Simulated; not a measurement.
# Ru4B6, a composed functional: a self-consistent calculation at fixed positions

Program: an electronic-structure code (development build), plane waves with its own PAW datasets. The cell is strained, with displaced atoms. It was generated, and needn't be a real material.

## Input

Lengths are in Å, energies in eV and positions fractional. Keys for the starting density, mixing and convergence are left out.

```yaml
crystal:
  lattice:
    - [1.456538, 2.537822, -0.040126]
    - [-1.50959, 2.568452, -0.004482]
    - [-0.157206, -0.113586, 12.975458]
  atoms:
    - { symbol: Ru, position: [0.28011, 0.35196, 0.143758] }
    - { symbol: Ru, position: [0.599384, 0.707061, 0.649236] }
    - { symbol: Ru, position: [0.292516, 0.356038, 0.362642] }
    - { symbol: Ru, position: [0.75481, 0.61728, 0.860703] }
    - { symbol: B, position: [0.340154, 0.325067, 0.976596] }
    - { symbol: B, position: [0.58165, 0.736392, 0.47544] }
    - { symbol: B, position: [0.314801, 0.351428, 0.521868] }
    - { symbol: B, position: [0.792128, 0.650917, 0.010601] }
    - { symbol: B, position: [0.346766, 0.347582, 0.749468] }
    - { symbol: B, position: [0.630814, 0.692528, 0.239158] }
kpoints:
  mp_grid: { grid: [7, 7, 2], shift: [0.5, 0.0, 0.5] }
magnetization:
  spin_polarized: false
scf:
  occupations: { method: cold, width: 0.0208 }
  lower_state_search: "off"
hamiltonian:
  pseudopotentials: { kind: paw }
  xc: { exchange: r2scan, correlation: pbe }
basis:
  ecutwfc: 500
```

## Result

- Free energy: -24500.5687 eV per cell, -2450.0569 eV per atom (its zero depends on the PAW datasets)
- Energy extrapolated to zero smearing: -24500.5687 eV per cell
- Valence electrons: 82
- k-points at the start of the run: 49
- Spin: not polarised

Electrons near each atom are the smooth valence density's integral over a sphere (radii in Å: Ru 1.40, B 1.15). The spheres may overlap, only waves up to 11 Å⁻¹ are summed, and the values aren't ionic charges.

| Atom | Electrons |
|---|---|
| Ru 1 | 15.65 |
| Ru 2 | 15.56 |
| Ru 3 | 15.51 |
| Ru 4 | 15.74 |
| B 5 | 3.57 |
| B 6 | 3.33 |
| B 7 | 3.29 |
| B 8 | 3.65 |
| B 9 | 3.21 |
| B 10 | 3.11 |

Long-wave Fourier components of the smooth valence density, as its integral over the cell times exp(-iG·r), in electrons:

| h k l | d, Å | Re | Im |
|---|---|---|---|
| 0 0 1 | 12.971 | 0.49 | 0.63 |
| 0 0 2 | 6.486 | -7.59 | 0.76 |
| 0 0 3 | 4.324 | 0.02 | -1.25 |
| 0 0 4 | 3.243 | -28.7 | 4.93 |
| 0 0 5 | 2.594 | -0.34 | 0.05 |
| 0 1 0 | 2.588 | -21.2 | 0.62 |
| 1 1 0 | 2.552 | -22.1 | -0.40 |
| 0 1 1 | 2.544 | -21.0 | -0.29 |
| 1 0 0 | 2.541 | -12.7 | -3.38 |
| 0 1 -1 | 2.532 | 15.3 | -2.11 |
| 1 1 -1 | 2.513 | -20.6 | -0.70 |
| 1 0 -1 | 2.507 | 25.4 | 5.25 |
| 1 1 1 | 2.496 | 14.8 | 2.14 |
| 1 0 1 | 2.479 | -14.3 | 0.87 |

This state isn't known to be the ground state.
